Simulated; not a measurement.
# Fe2Li2As2Zr2S2, PBE: a self-consistent calculation at fixed positions

Program: an electronic-structure code (development build), plane waves with its own PAW datasets. The cell is a stack of two films. It was generated, and needn't be a real material.

## Input

Lengths are in Å, energies in eV and positions fractional. Keys for the starting density, mixing and convergence are left out.

```yaml
crystal:
  lattice:
    - [3.66795, 0.025595, -0.026868]
    - [-0.025595, -3.642411, -0.031816]
    - [-0.097199, 0.115098, 13.106131]
  atoms:
    - { symbol: Fe, position: [0.645571, 0.919663, 0.257728], spin: 4.0 }
    - { symbol: Fe, position: [0.121607, 0.36632, 0.237623], spin: -4.0 }
    - { symbol: Li, position: [0.698897, 0.408219, 0.118231], spin: 0.0 }
    - { symbol: Li, position: [0.152328, 0.859792, 0.371378], spin: 0.0 }
    - { symbol: As, position: [0.645412, 0.35966, 0.355516], spin: 0.0 }
    - { symbol: As, position: [0.18866, 0.857146, 0.128714], spin: 0.0 }
    - { symbol: Zr, position: [0.053033, 0.543356, 0.611249], spin: 0.0 }
    - { symbol: Zr, position: [0.60282, 0.975083, 0.880055], spin: 0.0 }
    - { symbol: S, position: [0.169394, 0.486003, 0.816608], spin: 0.0 }
    - { symbol: S, position: [0.623212, 0.006779, 0.620467], spin: 0.0 }
kpoints:
  mp_grid: { grid: [5, 5, 2], shift: [0.5, 0.5, 0.5] }
magnetization:
  spin_polarized: true
scf:
  occupations: { method: fermi_dirac }
hamiltonian:
  pseudopotentials: { kind: paw }
  xc: pbe
basis:
  ecutwfc: 420
```

## Result

- Free energy: -29258.5549 eV per cell, -2925.8555 eV per atom (its zero depends on the PAW datasets)
- Energy extrapolated to zero smearing: -29258.4141 eV per cell
- Valence electrons: 104
- k-points at the start of the run: 25
- Spin: collinear
- Total spin moment of the cell: about 2.1 μB

Electrons near each atom are the smooth valence density's integral over a sphere (radii in Å: Fe 1.40, Li 1.40, As 1.40, Zr 1.40, S 1.32). The spheres may overlap, only waves up to 11 Å⁻¹ are summed, and the values aren't ionic charges. The spin moments are the program's own, from other spheres that don't overlap.

| Atom | Electrons | Spin moment, μB |
|---|---|---|
| Fe 1 | 16.51 | 0.88 |
| Fe 2 | 16.32 | 0.83 |
| Li 3 | 3.33 | 0.00 |
| Li 4 | 3.28 | 0.00 |
| As 5 | 14.70 | -0.01 |
| As 6 | 14.34 | -0.03 |
| Zr 7 | 10.10 | -0.01 |
| Zr 8 | 9.88 | 0.12 |
| S 9 | 5.46 | 0.00 |
| S 10 | 5.57 | 0.00 |

Long-wave Fourier components of the smooth valence density, as its integral over the cell times exp(-iG·r), in electrons:

| h k l | d, Å | Re | Im |
|---|---|---|---|
| 0 0 1 | 13.104 | -0.56 | -33.1 |
| 0 0 2 | 6.552 | -33.9 | -2.43 |
| 0 0 3 | 4.368 | -1.18 | 25.7 |
| 1 0 0 | 3.667 | -0.43 | 1.41 |
| 0 1 0 | 3.642 | 2.18 | -0.13 |
| 1 0 -1 | 3.545 | -0.41 | -10.1 |
| 0 1 -1 | 3.525 | 16.9 | 9.89 |
| 1 0 1 | 3.518 | 0.74 | -8.47 |
| 0 1 1 | 3.493 | 6.97 | 5.40 |
| 0 0 4 | 3.276 | -16.6 | -7.91 |
| 1 0 -2 | 3.221 | 18.0 | 17.6 |
| 0 1 -2 | 3.207 | -12.3 | 5.79 |
| 1 0 2 | 3.180 | -18.6 | -19.1 |
| 0 1 2 | 3.159 | 12.2 | 4.15 |

This state isn't known to be the ground state.
